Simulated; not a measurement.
# Pd2Fe2As2, PBE: a self-consistent calculation at fixed positions

Program: an electronic-structure code (development build), plane waves with its own PAW datasets. The cell is a known structure type with other elements put in, then strained and with its atoms displaced. It was generated, and needn't be a real material.

## Input

Lengths are in Å, energies in eV and positions fractional. Keys for the starting density, mixing and convergence are left out.

```yaml
crystal:
  lattice:
    - [3.834632, -0.02781, -0.009694]
    - [-1.9414, 3.436074, -0.029304]
    - [-0.017746, -0.07219, 7.086139]
  atoms:
    - { symbol: Pd, position: [0.988974, 0.979856, 0.000578] }
    - { symbol: Pd, position: [0.004123, 0.994311, 0.487375] }
    - { symbol: Fe, position: [0.351615, 0.677372, 0.753691] }
    - { symbol: Fe, position: [0.638201, 0.308788, 0.242895] }
    - { symbol: As, position: [0.309781, 0.669437, 0.253039] }
    - { symbol: As, position: [0.631466, 0.287756, 0.753542] }
kpoints:
  mp_grid: { grid: [5, 5, 3], shift: [0.0, 0.5, 0.0] }
magnetization:
  spin_polarized: false
scf:
  occupations: { method: fermi_dirac }
  lower_state_search: "off"
hamiltonian:
  pseudopotentials: { kind: paw }
  xc: pbe
basis:
  ecutwfc: 420
```

## Result

- Free energy: -32618.3052 eV per cell, -5436.3842 eV per atom (its zero depends on the PAW datasets)
- Energy extrapolated to zero smearing: -32618.2111 eV per cell
- Valence electrons: 98
- k-points at the start of the run: 38
- Spin: not polarised

Electrons near each atom are the smooth valence density's integral over a sphere (radii in Å: Pd 1.40, Fe 1.40, As 1.40). The spheres may overlap, only waves up to 11 Å⁻¹ are summed, and the values aren't ionic charges.

| Atom | Electrons |
|---|---|
| Pd 1 | 17.19 |
| Pd 2 | 17.16 |
| Fe 3 | 16.08 |
| Fe 4 | 16.07 |
| As 5 | 14.45 |
| As 6 | 14.46 |

Long-wave Fourier components of the smooth valence density, as its integral over the cell times exp(-iG·r), in electrons:

| h k l | d, Å | Re | Im |
|---|---|---|---|
| 0 0 1 | 7.085 | 1.11 | -1.36 |
| 0 0 2 | 3.542 | -21.0 | 2.36 |
| 0 1 0 | 3.421 | 7.82 | 0.59 |
| 1 -1 0 | 3.366 | 1.01 | -2.03 |
| 1 0 0 | 3.325 | -1.17 | -2.01 |
| 0 1 -1 | 3.106 | 2.17 | -0.20 |
| 0 1 1 | 3.057 | -2.78 | 1.10 |
| 1 -1 1 | 3.046 | -4.59 | -0.42 |
| 1 -1 -1 | 3.034 | 3.93 | -0.56 |
| 1 0 -1 | 3.026 | -1.79 | 5.19 |
| 1 0 1 | 2.993 | 0.68 | -1.91 |
| 0 1 -2 | 2.486 | 34.9 | 1.39 |
| 1 -1 2 | 2.446 | 37.7 | 0.48 |
| 1 0 -2 | 2.442 | 39.3 | 1.13 |

This state isn't known to be the ground state.
